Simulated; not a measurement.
# Ti2Ge2Dy2, r2SCAN: a self-consistent calculation at fixed positions

Program: an electronic-structure code (development build), plane waves with its own PAW datasets. The cell is strained, with displaced atoms. It was generated, and needn't be a real material.

## Input

Lengths are in Å, energies in eV and positions fractional. Keys for the starting density, mixing and convergence are left out.

```yaml
crystal:
  lattice:
    - [4.123385, -0.04643, -0.00947]
    - [-0.04643, 4.116679, -0.070813]
    - [-0.017855, -0.133515, 7.767421]
  atoms:
    - { symbol: Ti, position: [0.738652, 0.244133, 0.999224] }
    - { symbol: Ti, position: [0.24802, 0.757145, 0.001577] }
    - { symbol: Ge, position: [0.24853, 0.265042, 0.261461] }
    - { symbol: Ge, position: [0.744691, 0.736855, 0.740566] }
    - { symbol: Dy, position: [0.252402, 0.242246, 0.655143] }
    - { symbol: Dy, position: [0.751124, 0.761673, 0.34155] }
kpoints:
  mp_grid: { grid: [5, 5, 3], shift: [0.0, 0.5, 0.0] }
magnetization:
  spin_polarized: false
scf:
  occupations: { method: cold, width: 0.0338 }
hamiltonian:
  pseudopotentials: { kind: paw }
  xc: r2scan
basis:
  ecutwfc: 500
```

## Result

- Free energy: -34844.9775 eV per cell, -5807.4963 eV per atom (its zero depends on the PAW datasets)
- Energy extrapolated to zero smearing: -34844.9752 eV per cell
- Valence electrons: 92
- k-points at the start of the run: 38
- Spin: not polarised

Electrons near each atom are the smooth valence density's integral over a sphere (radii in Å: Ti 1.40, Ge 1.40, Dy 1.40). The spheres may overlap, only waves up to 11 Å⁻¹ are summed, and the values aren't ionic charges.

| Atom | Electrons |
|---|---|
| Ti 1 | 10.69 |
| Ti 2 | 10.68 |
| Ge 3 | 13.14 |
| Ge 4 | 13.13 |
| Dy 5 | 17.83 |
| Dy 6 | 17.83 |

Long-wave Fourier components of the smooth valence density, as its integral over the cell times exp(-iG·r), in electrons:

| h k l | d, Å | Re | Im |
|---|---|---|---|
| 0 0 1 | 7.764 | 0.03 | -0.26 |
| 1 0 0 | 4.123 | -0.94 | -0.03 |
| 0 1 0 | 4.114 | 0.55 | -0.02 |
| 0 0 2 | 3.882 | -16.3 | -0.04 |
| 0 1 -1 | 3.688 | -2.58 | 0.58 |
| 1 0 -1 | 3.649 | -2.56 | 1.10 |
| 1 0 1 | 3.633 | 1.72 | -0.38 |
| 0 1 1 | 3.584 | 2.27 | 0.21 |
| 1 -1 0 | 2.946 | 29.9 | -0.10 |
| 1 1 0 | 2.880 | -29.5 | 0.82 |
| 0 1 -2 | 2.873 | 21.3 | -0.74 |
| 1 0 -2 | 2.833 | 19.7 | -0.82 |
| 1 0 2 | 2.819 | -19.9 | -0.18 |
| 0 1 2 | 2.776 | -17.5 | -0.26 |

This state isn't known to be the ground state.
